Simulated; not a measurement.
# Pd4Pb2La4, r2SCAN: a self-consistent calculation at fixed positions

Program: an electronic-structure code (development build), plane waves with its own PAW datasets. The cell is a slab in vacuum. It was generated, and needn't be a real material.

## Input

Lengths are in Å, energies in eV and positions fractional. Keys for the starting density, mixing and convergence are left out.

```yaml
crystal:
  lattice:
    - [8.977983, 0.0, 0.0]
    - [-1.659715, 8.769543, 0.0]
    - [0.0, 0.0, 19.56881553]
  atoms:
    - { symbol: Pd, position: [0.770676, 0.478425, 0.52496156] }
    - { symbol: Pd, position: [0.314932, 0.179866, 0.48127393] }
    - { symbol: Pd, position: [0.022973, 0.716689, 0.52244726] }
    - { symbol: Pd, position: [0.48313, 0.026393, 0.56563544] }
    - { symbol: Pb, position: [0.974372, 0.016208, 0.44077581] }
    - { symbol: Pb, position: [0.493524, 0.527129, 0.43436456] }
    - { symbol: La, position: [0.656751, 0.195725, 0.43898223] }
    - { symbol: La, position: [0.088276, 0.393635, 0.49720753] }
    - { symbol: La, position: [0.305058, 0.835905, 0.43561444] }
    - { symbol: La, position: [0.701644, 0.803618, 0.54706363] }
kpoints:
  mp_grid: { grid: [2, 2, 1], shift: [0.5, 0.0, 0.0] }
magnetization:
  spin_polarized: false
scf:
  occupations: { method: gaussian, width: 0.0836 }
  lower_state_search: "off"
hamiltonian:
  pseudopotentials: { kind: paw }
  xc: r2scan
efield:
  axis: 3
  dipole_correction: true
  amplitude: -0.223
basis:
  ecutwfc: 500
```

## Result

- Free energy: -76840.1541 eV per cell, -7684.0154 eV per atom (its zero depends on the PAW datasets)
- Energy extrapolated to zero smearing: -76840.1436 eV per cell
- Valence electrons: 144
- k-points at the start of the run: 2
- Spin: not polarised

Electrons near each atom are the smooth valence density's integral over a sphere (radii in Å: Pd 1.40, Pb 1.40, La 1.40). The spheres may overlap, only waves up to 11 Å⁻¹ are summed, and the values aren't ionic charges.

| Atom | Electrons |
|---|---|
| Pd 1 | 17.16 |
| Pd 2 | 17.14 |
| Pd 3 | 17.16 |
| Pd 4 | 17.13 |
| Pb 5 | 12.01 |
| Pb 6 | 11.99 |
| La 7 | 8.10 |
| La 8 | 8.08 |
| La 9 | 8.09 |
| La 10 | 8.08 |

Long-wave Fourier components of the smooth valence density, as its integral over the cell times exp(-iG·r), in electrons:

| h k l | d, Å | Re | Im |
|---|---|---|---|
| 0 0 1 | 19.569 | -135 | -5.30 |
| 0 0 2 | 9.784 | 112 | 8.31 |
| 1 0 0 | 8.821 | -8.02 | 1.56 |
| 0 1 0 | 8.770 | 7.46 | -0.77 |
| 1 0 1 | 8.042 | -0.18 | -1.88 |
| 1 0 -1 | 8.042 | 11.6 | -0.61 |
| 0 1 1 | 8.003 | -10.6 | 2.29 |
| 0 1 -1 | 8.003 | -0.70 | -0.22 |
| 1 -1 0 | 6.893 | -3.77 | -33.3 |
| 1 0 2 | 6.552 | 11.4 | 1.32 |
| 1 0 -2 | 6.552 | -10.7 | -0.56 |
| 0 1 2 | 6.530 | 10.1 | -3.40 |
| 0 1 -2 | 6.530 | -8.67 | -0.05 |
| 0 0 3 | 6.523 | -80.3 | -7.92 |

This state isn't known to be the ground state.
